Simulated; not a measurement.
# Ni2F6, a composed functional: a self-consistent calculation at fixed positions

Program: an electronic-structure code (development build), plane waves with its own PAW datasets. The cell is a known structure type with other elements put in, at an estimated volume. It was generated, and needn't be a real material.

## Input

Lengths are in Å, energies in eV and positions fractional. Keys for the starting density, mixing and convergence are left out.

```yaml
crystal:
  lattice:
    - [2.370855, -4.369307, 0.0]
    - [2.370855, -1.541416, -4.088382]
    - [5.21157, 0.0, 0.0]
  atoms:
    - { symbol: Ni, position: [0.0, 0.0, 0.0] }
    - { symbol: Ni, position: [0.5, 0.5, 0.5] }
    - { symbol: F, position: [0.35, 0.75, 0.75] }
    - { symbol: F, position: [0.15, 0.35, 0.75] }
    - { symbol: F, position: [0.75, 0.15, 0.75] }
    - { symbol: F, position: [0.65, 0.25, 0.25] }
    - { symbol: F, position: [0.85, 0.65, 0.25] }
    - { symbol: F, position: [0.25, 0.85, 0.25] }
kpoints:
  mp_grid: { grid: [5, 5, 4], shift: [0.5, 0.5, 0.5] }
magnetization:
  spin_polarized: false
scf:
  occupations: { method: fermi_dirac, width: 0.0109 }
  lower_state_search: "off"
hamiltonian:
  pseudopotentials: { kind: paw }
  xc: { exchange: r2scan, correlation: pbe }
basis:
  ecutwfc: 500
```

## Result

- Free energy: -16545.3589 eV per cell, -2068.1699 eV per atom (its zero depends on the PAW datasets)
- Energy extrapolated to zero smearing: -16545.3573 eV per cell
- Valence electrons: 78
- k-points at the start of the run: 30
- Spin: not polarised

Electrons near each atom are the smooth valence density's integral over a sphere (radii in Å: Ni 1.38, F 0.96). The spheres may overlap, only waves up to 11 Å⁻¹ are summed, and the values aren't ionic charges.

| Atom | Electrons |
|---|---|
| Ni 1 | 18.57 |
| Ni 2 | 18.57 |
| F 3 | 6.75 |
| F 4 | 6.75 |
| F 5 | 6.75 |
| F 6 | 6.75 |
| F 7 | 6.75 |
| F 8 | 6.75 |

Long-wave Fourier components of the smooth valence density, as its integral over the cell times exp(-iG·r), in electrons:

| h k l | d, Å | Re | Im |
|---|---|---|---|
| 0 1 1 | 3.593 | 35.7 | 0.00 |
| 1 0 1 | 3.593 | 35.7 | 0.00 |
| 1 1 0 | 3.593 | 35.7 | 0.00 |
| 0 1 -1 | 2.600 | 18.5 | 0.00 |
| 1 0 -1 | 2.600 | 18.5 | 0.00 |
| 1 1 2 | 2.600 | 18.5 | 0.00 |
| 1 -1 0 | 2.486 | 11.5 | 0.00 |
| 1 2 1 | 2.486 | 11.5 | 0.00 |
| 2 1 1 | 2.486 | 11.5 | 0.00 |
| 0 0 2 | 2.175 | -3.76 | 0.00 |
| 1 2 0 | 2.158 | 18.3 | 0.00 |
| 1 2 2 | 2.158 | -18.3 | 0.00 |
| 1 -1 1 | 2.158 | -18.3 | 0.00 |
| 1 -1 -1 | 2.158 | 18.3 | 0.00 |

This state isn't known to be the ground state.
